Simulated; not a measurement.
# Cu2GeZnBr4, revPBE with spin-orbit coupling: a self-consistent calculation at fixed positions

Program: an electronic-structure code (development build), plane waves with its own PAW datasets. The cell is a known structure type with other elements put in, at an estimated volume. It was generated, and needn't be a real material.

## Input

Lengths are in Å, energies in eV and positions fractional. Keys for the starting density, mixing and convergence are left out.

```yaml
crystal:
  lattice:
    - [0.0, 5.953851, 0.0]
    - [5.953851, 0.0, 0.0]
    - [2.976926, 2.976926, -5.8609]
  atoms:
    - { symbol: Cu, position: [0.25, 0.75, 0.5] }
    - { symbol: Cu, position: [0.75, 0.25, 0.5] }
    - { symbol: Ge, position: [0.5, 0.5, 0.0] }
    - { symbol: Zn, position: [0.0, 0.0, 0.0] }
    - { symbol: Br, position: [0.3794, 0.3794, 0.7526] }
    - { symbol: Br, position: [0.6206, 0.132, 0.2474] }
    - { symbol: Br, position: [0.868, 0.868, 0.7526] }
    - { symbol: Br, position: [0.132, 0.6206, 0.2474] }
kpoints:
  mp_grid: { grid: [4, 4, 3], shift: [0.0, 0.0, 0.5] }
magnetization:
  noncollinear: true
  spin_orbit: true
scf:
  occupations: { method: gaussian, width: 0.0819 }
hamiltonian:
  pseudopotentials: { kind: paw_fr }
  xc: revpbe
basis:
  ecutwfc: 420
```

## Result

- Free energy: -32031.1541 eV per cell, -4003.8943 eV per atom (its zero depends on the PAW datasets)
- Energy extrapolated to zero smearing: -32031.1492 eV per cell
- Valence electrons: 92
- k-points at the start of the run: 17
- Spin: spinor wavefunctions, with every site's spin moment under 0.01 μB

Electrons near each atom are the smooth valence density's integral over a sphere (radii in Å: Cu 1.40, Ge 1.40, Zn 1.40, Br 1.40). The spheres may overlap, only waves up to 11 Å⁻¹ are summed, and the values aren't ionic charges.

| Atom | Electrons |
|---|---|
| Cu 1 | 18.30 |
| Cu 2 | 18.30 |
| Ge 3 | 12.88 |
| Zn 4 | 11.22 |
| Br 5 | 6.23 |
| Br 6 | 6.23 |
| Br 7 | 6.23 |
| Br 8 | 6.23 |

Long-wave Fourier components of the smooth valence density, as its integral over the cell times exp(-iG·r), in electrons:

| h k l | d, Å | Re | Im |
|---|---|---|---|
| 0 0 1 | 5.861 | -11.7 | 0.00 |
| 0 1 0 | 5.308 | -2.08 | 0.00 |
| 1 0 0 | 5.308 | -2.08 | 0.00 |
| 0 1 1 | 5.308 | -2.08 | 0.00 |
| 1 0 1 | 5.308 | -2.08 | 0.00 |
| 1 1 1 | 4.210 | -11.6 | 0.00 |
| 1 -1 0 | 4.210 | -11.6 | 0.00 |
| 1 1 0 | 3.419 | 50.0 | 14.0 |
| 1 -1 1 | 3.419 | 50.0 | 14.0 |
| 1 -1 -1 | 3.419 | 50.0 | -14.0 |
| 1 1 2 | 3.419 | 50.0 | -14.0 |
| 0 1 2 | 3.267 | -0.88 | 0.00 |
| 0 1 -1 | 3.267 | -0.88 | 0.00 |
| 1 0 2 | 3.267 | -0.88 | 0.00 |

This state isn't known to be the ground state.
